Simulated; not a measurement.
# O3Se2Ru2La2, PBEsol: a self-consistent calculation at fixed positions

Program: an electronic-structure code (development build), plane waves with its own PAW datasets. The cell is a known structure type with other elements put in, then strained and with its atoms displaced. It was generated, and needn't be a real material.

## Input

Lengths are in Å, energies in eV and positions fractional. Keys for the starting density, mixing and convergence are left out.

```yaml
crystal:
  lattice:
    - [0.029599, 4.09825, 0.013614]
    - [4.130625, 0.0296, 0.010202]
    - [2.057026, 2.033117, -9.270619]
  atoms:
    - { symbol: O, position: [0.238835, 0.798004, 0.508566] }
    - { symbol: O, position: [0.721836, 0.284399, 0.491642] }
    - { symbol: O, position: [0.573295, 0.475327, 0.988386] }
    - { symbol: Se, position: [0.075029, 0.088643, 0.789494] }
    - { symbol: Se, position: [0.941403, 0.941077, 0.186766] }
    - { symbol: Ru, position: [0.053058, 0.403693, 0.992586] }
    - { symbol: Ru, position: [0.475749, 0.98314, 0.002541] }
    - { symbol: La, position: [0.690201, 0.672951, 0.62956] }
    - { symbol: La, position: [0.301352, 0.337917, 0.351215] }
kpoints:
  mp_grid: { grid: [5, 5, 2], shift: [0.0, 0.0, 0.0] }
magnetization:
  spin_polarized: false
scf:
  occupations: { method: fermi_dirac }
  lower_state_search: "off"
hamiltonian:
  pseudopotentials: { kind: paw }
  xc: pbesol
basis:
  ecutwfc: 420
```

## Result

- Free energy: -36493.1726 eV per cell, -4054.7970 eV per atom (its zero depends on the PAW datasets)
- Energy extrapolated to zero smearing: -36493.0658 eV per cell
- Valence electrons: 104
- k-points at the start of the run: 26
- Spin: not polarised

Electrons near each atom are the smooth valence density's integral over a sphere (radii in Å: O 0.95, Se 1.40, Ru 1.40, La 1.40). The spheres may overlap, only waves up to 11 Å⁻¹ are summed, and the values aren't ionic charges.

| Atom | Electrons |
|---|---|
| O 1 | 5.65 |
| O 2 | 5.65 |
| O 3 | 5.67 |
| Se 4 | 15.03 |
| Se 5 | 15.23 |
| Ru 6 | 15.39 |
| Ru 7 | 15.21 |
| La 8 | 8.30 |
| La 9 | 8.21 |

Long-wave Fourier components of the smooth valence density, as its integral over the cell times exp(-iG·r), in electrons:

| h k l | d, Å | Re | Im |
|---|---|---|---|
| 0 0 1 | 9.282 | 21.4 | 0.90 |
| 0 0 2 | 4.641 | 17.8 | -2.00 |
| 0 1 0 | 4.036 | 14.3 | -8.34 |
| 0 1 1 | 4.027 | 10.4 | -7.51 |
| 1 0 0 | 4.007 | 13.5 | -4.85 |
| 1 0 1 | 3.996 | 7.27 | -3.11 |
| 0 1 -1 | 3.443 | 3.47 | -5.22 |
| 0 1 2 | 3.428 | -1.76 | -7.65 |
| 1 0 -1 | 3.427 | 2.37 | -3.44 |
| 1 0 2 | 3.406 | -8.03 | -2.26 |
| 0 0 3 | 3.094 | 4.14 | -0.91 |
| 1 1 1 | 2.930 | 4.90 | -6.10 |
| 1 -1 0 | 2.888 | 9.05 | 2.64 |
| 1 1 0 | 2.801 | 3.48 | -9.14 |

This state isn't known to be the ground state.
